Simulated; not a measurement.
# TeK2, HSE06: a self-consistent calculation at fixed positions

Program: an electronic-structure code (development build), plane waves with its own PAW datasets. The cell matches entry 1011377 of the Crystallography Open Database, at 1.006 times its volume per atom.

## Input

Lengths are in Å, energies in eV and positions fractional. Keys for the starting density, mixing and convergence are left out.

```yaml
crystal:
  lattice:
    - [0.0, 4.083533, 4.083533]
    - [4.083533, 0.0, 4.083533]
    - [4.083533, 4.083533, 0.0]
  atoms:
    - { symbol: Te, position: [0.0, 0.0, 0.0] }
    - { symbol: K, position: [0.25, 0.25, 0.25] }
    - { symbol: K, position: [0.75, 0.75, 0.75] }
kpoints:
  mp_grid: { grid: [2, 2, 2], shift: [0, 0, 0] }
magnetization:
  spin_polarized: false
scf:
  occupations: { method: cold, width: 0.2489 }
hamiltonian:
  pseudopotentials: { kind: paw }
  xc: hse06
basis:
  ecutwfc: 420
```

## Result

The hybrid ran on the mesh above. Its free energy and density were then corrected to a 4×4×4 mesh, by adding the change that a PBE run showed between the two meshes.

- Free energy: -10065.0945 eV per cell, -3355.0315 eV per atom (its zero depends on the PAW datasets)
- Valence electrons: 34
- k-points at the start of the run: 3
- Spin: not polarised

Electrons near each atom are the smooth valence density's integral over a sphere (radii in Å: Te 1.40, K 1.40). The spheres may overlap, only waves up to 11 Å⁻¹ are summed, and the values aren't ionic charges.

| Atom | Electrons |
|---|---|
| Te 1 | 14.16 |
| K 2 | 7.83 |
| K 3 | 7.83 |

Long-wave Fourier components of the smooth valence density, as its integral over the cell times exp(-iG·r), in electrons:

| h k l | d, Å | Re | Im |
|---|---|---|---|
| 0 0 1 | 4.715 | 12.9 | 0.00 |
| 0 1 0 | 4.715 | 12.9 | 0.00 |
| 1 0 0 | 4.715 | 12.9 | 0.00 |
| 1 1 1 | 4.715 | 12.9 | 0.00 |
| 0 1 1 | 4.083 | -0.70 | 0.00 |
| 1 0 1 | 4.083 | -0.70 | 0.00 |
| 1 1 0 | 4.083 | -0.70 | 0.00 |
| 0 1 -1 | 2.888 | 18.8 | 0.00 |
| 1 0 -1 | 2.888 | 18.8 | 0.00 |
| 1 1 2 | 2.888 | 18.8 | 0.00 |
| 1 2 1 | 2.888 | 18.8 | 0.00 |
| 1 -1 0 | 2.888 | 18.8 | 0.00 |
| 2 1 1 | 2.888 | 18.8 | 0.00 |
| 0 1 2 | 2.462 | 7.58 | 0.00 |

This state isn't known to be the ground state.
